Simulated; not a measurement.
# Au4I4, r2SCAN: a self-consistent calculation at fixed positions

Program: an electronic-structure code (development build), plane waves with its own PAW datasets. The cell is strained, with displaced atoms. It was generated, and needn't be a real material.

## Input

Lengths are in Å, energies in eV and positions fractional. Keys for the starting density, mixing and convergence are left out.

```yaml
crystal:
  lattice:
    - [4.337827, 0.022565, 0.015215]
    - [0.022565, 4.43584, 0.029337]
    - [0.048022, 0.092598, 14.036717]
  atoms:
    - { symbol: Au, position: [0.00117, 0.002084, 0.999385] }
    - { symbol: Au, position: [0.495344, 0.992306, 0.501631] }
    - { symbol: Au, position: [0.509595, 0.516041, 0.999309] }
    - { symbol: Au, position: [0.9942, 0.492908, 0.500221] }
    - { symbol: I, position: [0.24531, 0.24546, 0.152384] }
    - { symbol: I, position: [0.255792, 0.251603, 0.653403] }
    - { symbol: I, position: [0.746485, 0.750349, 0.347585] }
    - { symbol: I, position: [0.746519, 0.753176, 0.844925] }
kpoints:
  mp_grid: { grid: [4, 4, 2], shift: [0.0, 0.5, 0.0] }
magnetization:
  spin_polarized: false
scf:
  occupations: { method: fermi_dirac }
  lower_state_search: "off"
hamiltonian:
  pseudopotentials: { kind: paw }
  xc: r2scan
basis:
  ecutwfc: 500
```

## Result

- Free energy: -82766.7486 eV per cell, -10345.8436 eV per atom (its zero depends on the PAW datasets)
- Energy extrapolated to zero smearing: -82766.7486 eV per cell
- Valence electrons: 144
- k-points at the start of the run: 16
- Spin: not polarised

Electrons near each atom are the smooth valence density's integral over a sphere (radii in Å: Au 1.40, I 1.40). The spheres may overlap, only waves up to 11 Å⁻¹ are summed, and the values aren't ionic charges.

| Atom | Electrons |
|---|---|
| Au 1 | 17.78 |
| Au 2 | 17.80 |
| Au 3 | 17.79 |
| Au 4 | 17.80 |
| I 5 | 15.08 |
| I 6 | 15.10 |
| I 7 | 15.10 |
| I 8 | 15.10 |

Long-wave Fourier components of the smooth valence density, as its integral over the cell times exp(-iG·r), in electrons:

| h k l | d, Å | Re | Im |
|---|---|---|---|
| 0 0 1 | 14.036 | -0.14 | 0.58 |
| 0 0 2 | 7.018 | 47.8 | -0.23 |
| 0 0 3 | 4.678 | -0.09 | 0.02 |
| 0 1 0 | 4.435 | 0.60 | 1.37 |
| 1 0 0 | 4.338 | -0.63 | 0.90 |
| 0 1 1 | 4.245 | 0.41 | 0.90 |
| 0 1 -1 | 4.213 | 0.56 | 1.08 |
| 1 0 1 | 4.152 | 0.43 | -0.39 |
| 1 0 -1 | 4.136 | 0.58 | 1.24 |
| 0 1 2 | 3.772 | -44.7 | 0.80 |
| 0 1 -2 | 3.727 | 44.2 | 1.25 |
| 1 0 2 | 3.701 | -43.9 | 0.40 |
| 1 0 -2 | 3.679 | 44.2 | 0.77 |
| 0 0 4 | 3.509 | 18.2 | -0.55 |

This state isn't known to be the ground state.
